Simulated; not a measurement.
# O2CH2, r2SCAN: a self-consistent calculation at fixed positions

Program: an electronic-structure code (development build), plane waves with its own PAW datasets. The system is an isolated atom, molecule or cluster in a periodic box.

## Input

Lengths are in Å, energies in eV and positions fractional. Keys for the starting density, mixing and convergence are left out.

```yaml
crystal:
  lattice:
    - [9.745372, 0.0, 0.0]
    - [0.0, 9.618857, 0.0]
    - [0.0, 0.0, 10.855738]
  atoms:
    - { symbol: O, position: [0.529009663, 0.42485046, 0.376443843] }
    - { symbol: C, position: [0.502861344, 0.513303704, 0.456774548] }
    - { symbol: O, position: [0.58066498, 0.524207461, 0.561652026] }
    - { symbol: H, position: [0.41933502, 0.57514954, 0.436070908] }
    - { symbol: H, position: [0.517928243, 0.548863687, 0.623556157] }
kpoints:
  mp_grid: { grid: [1, 1, 1], shift: [0.0, 0.0, 0.0] }
magnetization:
  spin_polarized: false
scf:
  occupations: { method: gaussian, width: 0.101 }
  lower_state_search: "off"
hamiltonian:
  pseudopotentials: { kind: paw }
  xc: r2scan
basis:
  ecutwfc: 500
```

## Result

- Free energy: -1418.8337 eV per cell, -283.7667 eV per atom (its zero depends on the PAW datasets)
- Energy extrapolated to zero smearing: -1418.8337 eV per cell
- Valence electrons: 18
- k-points at the start of the run: 1
- Spin: not polarised

Electrons near each atom are the smooth valence density's integral over a sphere (radii in Å: O 0.95, C 1.06, H 0.66). The spheres may overlap, only waves up to 11 Å⁻¹ are summed, and the values aren't ionic charges.

| Atom | Electrons |
|---|---|
| O 1 | 5.90 |
| C 2 | 5.28 |
| O 3 | 6.03 |
| H 4 | 0.95 |
| H 5 | 1.13 |

Long-wave Fourier components of the smooth valence density, as its integral over the cell times exp(-iG·r), in electrons:

| h k l | d, Å | Re | Im |
|---|---|---|---|
| 0 0 1 | 10.856 | -14.8 | -2.83 |
| 1 0 0 | 9.745 | -16.3 | 3.81 |
| 0 1 0 | 9.619 | -16.4 | -0.99 |
| 1 0 1 | 7.252 | 12.8 | -0.28 |
| 1 0 -1 | 7.252 | 13.9 | -6.08 |
| 0 1 1 | 7.199 | 11.4 | 2.59 |
| 0 1 -1 | 7.199 | 15.7 | -1.93 |
| 1 1 0 | 6.846 | 15.0 | -2.48 |
| 1 -1 0 | 6.846 | 14.6 | -4.61 |
| 1 1 1 | 5.791 | -9.69 | -0.38 |
| 1 1 -1 | 5.791 | -14.9 | 5.48 |
| 1 -1 1 | 5.791 | -13.5 | 1.64 |
| 1 -1 -1 | 5.791 | -10.7 | 5.18 |
| 0 0 2 | 5.428 | 7.36 | 3.22 |

This state isn't known to be the ground state.
